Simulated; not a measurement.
# NCe, PBE0: a self-consistent calculation at fixed positions

Program: an electronic-structure code (development build), plane waves with its own PAW datasets. The cell is a known structure type with other elements put in, at an estimated volume. It was generated, and needn't be a real material.

## Input

Lengths are in Å, energies in eV and positions fractional. Keys for the starting density, mixing and convergence are left out.

```yaml
crystal:
  lattice:
    - [0.0, 2.622589, 2.622589]
    - [2.622589, 0.0, 2.622589]
    - [2.622589, 2.622589, 0.0]
  atoms:
    - { symbol: "N", position: [0.0, 0.0, 0.0] }
    - { symbol: Ce, position: [0.5, 0.5, 0.5], spin: 1.0 }
kpoints:
  mp_grid: { grid: [6, 6, 6], shift: [0, 0, 0] }
magnetization:
  spin_polarized: true
scf:
  occupations: { method: cold, width: 0.0198 }
hamiltonian:
  pseudopotentials: { kind: paw }
  xc: pbe0
basis:
  ecutwfc: 420
```

## Result

- Free energy: -6964.6412 eV per cell, -3482.3206 eV per atom (its zero depends on the PAW datasets)
- Energy extrapolated to zero smearing: -6964.6412 eV per cell
- Valence electrons: 17
- k-points at the start of the run: 16
- Spin: collinear
- Total spin moment of the cell: about 1.0 μB

Electrons near each atom are the smooth valence density's integral over a sphere (radii in Å: N 1.02, Ce 1.40). The spheres may overlap, only waves up to 11 Å⁻¹ are summed, and the values aren't ionic charges. The spin moments are the program's own, from other spheres that don't overlap.

| Atom | Electrons | Spin moment, μB |
|---|---|---|
| N 1 | 4.77 | -0.04 |
| Ce 2 | 9.30 | 0.94 |

Long-wave Fourier components of the smooth valence density, as its integral over the cell times exp(-iG·r), in electrons:

| h k l | d, Å | Re | Im |
|---|---|---|---|
| 0 0 1 | 3.028 | -1.11 | 0.00 |
| 0 1 0 | 3.028 | -1.11 | 0.00 |
| 1 0 0 | 3.028 | -1.11 | 0.00 |
| 1 1 1 | 3.028 | -1.11 | 0.00 |
| 0 1 1 | 2.623 | 6.70 | 0.00 |
| 1 0 1 | 2.623 | 6.70 | 0.00 |
| 1 1 0 | 2.623 | 6.70 | 0.00 |
| 1 2 1 | 1.855 | 2.72 | 0.00 |
| 2 1 1 | 1.855 | 2.72 | 0.00 |
| 0 1 -1 | 1.855 | 2.72 | 0.00 |
| 1 0 -1 | 1.855 | 2.72 | 0.00 |
| 1 1 2 | 1.855 | 2.72 | 0.00 |
| 1 -1 0 | 1.855 | 2.72 | 0.00 |
| 0 1 2 | 1.581 | 1.00 | 0.00 |

This state isn't known to be the ground state. A hybrid can settle in a wrong state on a partly filled d or f shell, so these values are doubtful.
